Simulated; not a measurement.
# N2Ge2Ca6, a composed functional: a self-consistent calculation at fixed positions

Program: an electronic-structure code (development build), plane waves with its own PAW datasets. The cell is strained, with displaced atoms. It was generated, and needn't be a real material.

## Input

Lengths are in Å, energies in eV and positions fractional. Keys for the starting density, mixing and convergence are left out.

```yaml
crystal:
  lattice:
    - [9.70655, 0.048747, 0.022206]
    - [0.024373, 4.8432, 0.029886]
    - [0.011103, 0.029886, 4.811335]
  atoms:
    - { symbol: "N", position: [0.257261, 0.553159, 0.532825] }
    - { symbol: "N", position: [0.782293, 0.520353, 0.506756] }
    - { symbol: Ge, position: [0.995758, 0.000364, 0.970484] }
    - { symbol: Ge, position: [0.490868, 0.047472, 0.010746] }
    - { symbol: Ca, position: [0.989909, 0.516035, 0.475593] }
    - { symbol: Ca, position: [0.502675, 0.482711, 0.472795] }
    - { symbol: Ca, position: [0.248887, 0.952236, 0.440364] }
    - { symbol: Ca, position: [0.719543, 0.997356, 0.509541] }
    - { symbol: Ca, position: [0.277332, 0.505189, 0.989869] }
    - { symbol: Ca, position: [0.770919, 0.508848, 0.967913] }
kpoints:
  mp_grid: { grid: [2, 4, 4], shift: [0.0, 0.5, 0.0] }
magnetization:
  spin_polarized: false
scf:
  occupations: { method: cold, width: 0.013 }
  lower_state_search: "off"
hamiltonian:
  pseudopotentials: { kind: paw }
  xc: { exchange: slater, correlation: lda }
basis:
  ecutwfc: 420
```

## Result

- Free energy: -19821.4171 eV per cell, -1982.1417 eV per atom (its zero depends on the PAW datasets)
- Energy extrapolated to zero smearing: -19821.4169 eV per cell
- Valence electrons: 98
- k-points at the start of the run: 16
- Spin: not polarised

Electrons near each atom are the smooth valence density's integral over a sphere (radii in Å: N 1.02, Ge 1.40, Ca 1.40). The spheres may overlap, only waves up to 11 Å⁻¹ are summed, and the values aren't ionic charges.

| Atom | Electrons |
|---|---|
| N 1 | 4.79 |
| N 2 | 4.80 |
| Ge 3 | 12.71 |
| Ge 4 | 12.83 |
| Ca 5 | 8.77 |
| Ca 6 | 8.54 |
| Ca 7 | 8.86 |
| Ca 8 | 8.54 |
| Ca 9 | 8.63 |
| Ca 10 | 8.62 |

Long-wave Fourier components of the smooth valence density, as its integral over the cell times exp(-iG·r), in electrons:

| h k l | d, Å | Re | Im |
|---|---|---|---|
| 1 0 0 | 9.706 | -1.31 | 0.09 |
| 2 0 0 | 4.853 | 1.07 | 6.61 |
| 0 1 0 | 4.843 | -0.91 | 1.55 |
| 0 0 1 | 4.811 | 0.02 | -0.23 |
| 1 1 0 | 4.351 | 1.25 | 4.06 |
| 1 0 1 | 4.318 | -3.31 | 1.73 |
| 1 -1 0 | 4.316 | -3.80 | -5.84 |
| 1 0 -1 | 4.303 | 3.39 | -4.36 |
| 2 1 0 | 3.445 | 15.3 | -14.3 |
| 0 1 1 | 3.434 | 16.0 | -7.29 |
| 2 0 1 | 3.424 | 15.2 | 3.90 |
| 2 -1 0 | 3.411 | 15.5 | 0.47 |
| 2 0 -1 | 3.409 | 16.0 | 6.69 |
| 0 1 -1 | 3.392 | 15.8 | -4.90 |

This state isn't known to be the ground state.
